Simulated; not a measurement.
# Li2Ni2Te2O8, LDA +U: a self-consistent calculation at fixed positions

Program: an electronic-structure code (development build), plane waves with its own PAW datasets. The cell is a known structure type with other elements put in, at an estimated volume. It was generated, and needn't be a real material.

## Input

Lengths are in Å, energies in eV and positions fractional. Keys for the starting density, mixing and convergence are left out.

```yaml
crystal:
  lattice:
    - [0.0, 6.19618416, 0.0]
    - [6.03938672, 0.0, 0.0]
    - [3.01969287, 3.09809208, -4.67087148]
  atoms:
    - { symbol: Li, position: [0.0, 0.0, 0.5] }
    - { symbol: Li, position: [0.0, 0.5, 0.5] }
    - { symbol: Ni, position: [0.0, 0.0, 0.0], spin: 2.0 }
    - { symbol: Ni, position: [0.5, 0.0, 0.0], spin: 2.0 }
    - { symbol: Te, position: [0.636, 0.386, 0.228] }
    - { symbol: Te, position: [0.364, 0.614, 0.772] }
    - { symbol: O, position: [0.2912, 0.2748, 0.4504] }
    - { symbol: O, position: [0.7584, 0.2748, 0.4504] }
    - { symbol: O, position: [0.7088, 0.7252, 0.5496] }
    - { symbol: O, position: [0.2416, 0.7252, 0.5496] }
    - { symbol: O, position: [0.2493, 0.2345, 0.0014] }
    - { symbol: O, position: [0.2493, 0.7641, 0.0014] }
    - { symbol: O, position: [0.7507, 0.2359, 0.9986] }
    - { symbol: O, position: [0.7507, 0.7655, 0.9986] }
kpoints:
  mp_grid: { grid: [4, 4, 4], shift: [0.0, 0.0, 0.0] }
magnetization:
  spin_polarized: true
scf:
  occupations: { method: tetrahedron }
  lower_state_search: "off"
hamiltonian:
  pseudopotentials: { kind: paw }
  xc: lda
  hubbard:
    projectors: all-electron-ortho-atomic
    sites: [{ species: Ni, l: d, u: 4.29, j: 0.48 }]
basis:
  ecutwfc: 420
```

## Result

- Free energy: -30036.5063 eV per cell, -2145.4647 eV per atom (its zero depends on the PAW datasets)
- Valence electrons: 122
- k-points at the start of the run: 18
- Spin: collinear
- Total spin moment of the cell: about 2.5 μB

Electrons near each atom are the smooth valence density's integral over a sphere (radii in Å: Li 1.40, Ni 1.38, Te 1.40, O 0.95). The spheres may overlap, only waves up to 11 Å⁻¹ are summed, and the values aren't ionic charges. The spin moments are the program's own, from other spheres that don't overlap.

| Atom | Electrons | Spin moment, μB |
|---|---|---|
| Li 1 | 2.74 | 0.00 |
| Li 2 | 2.74 | 0.00 |
| Ni 3 | 17.27 | 1.40 |
| Ni 4 | 17.27 | 1.40 |
| Te 5 | 15.34 | -0.03 |
| Te 6 | 15.34 | -0.03 |
| O 7 | 5.72 | -0.01 |
| O 8 | 5.72 | -0.01 |
| O 9 | 5.72 | -0.01 |
| O 10 | 5.72 | -0.01 |
| O 11 | 5.66 | -0.02 |
| O 12 | 5.66 | -0.02 |
| O 13 | 5.66 | -0.02 |
| O 14 | 5.66 | -0.02 |

Long-wave Fourier components of the smooth valence density, as its integral over the cell times exp(-iG·r), in electrons:

| h k l | d, Å | Re | Im |
|---|---|---|---|
| 1 0 0 | 5.164 | -14.0 | 0.00 |
| 1 0 1 | 5.164 | 14.0 | 0.00 |
| 0 1 0 | 5.072 | 11.6 | 0.00 |
| 0 1 1 | 5.072 | 11.6 | 0.00 |
| 0 0 1 | 4.671 | 31.1 | 0.00 |
| 1 1 0 | 3.173 | 19.4 | 0.00 |
| 1 1 2 | 3.173 | -19.4 | 0.00 |
| 1 -1 1 | 3.173 | -19.4 | 0.00 |
| 1 -1 -1 | 3.173 | 19.4 | 0.00 |
| 2 0 1 | 3.098 | 4.72 | 0.00 |
| 0 2 1 | 3.020 | 42.0 | 0.00 |
| 1 0 2 | 2.782 | 16.2 | 0.00 |
| 1 0 -1 | 2.782 | -16.2 | 0.00 |
| 0 1 -1 | 2.768 | 44.6 | 0.00 |

This state isn't known to be the ground state.
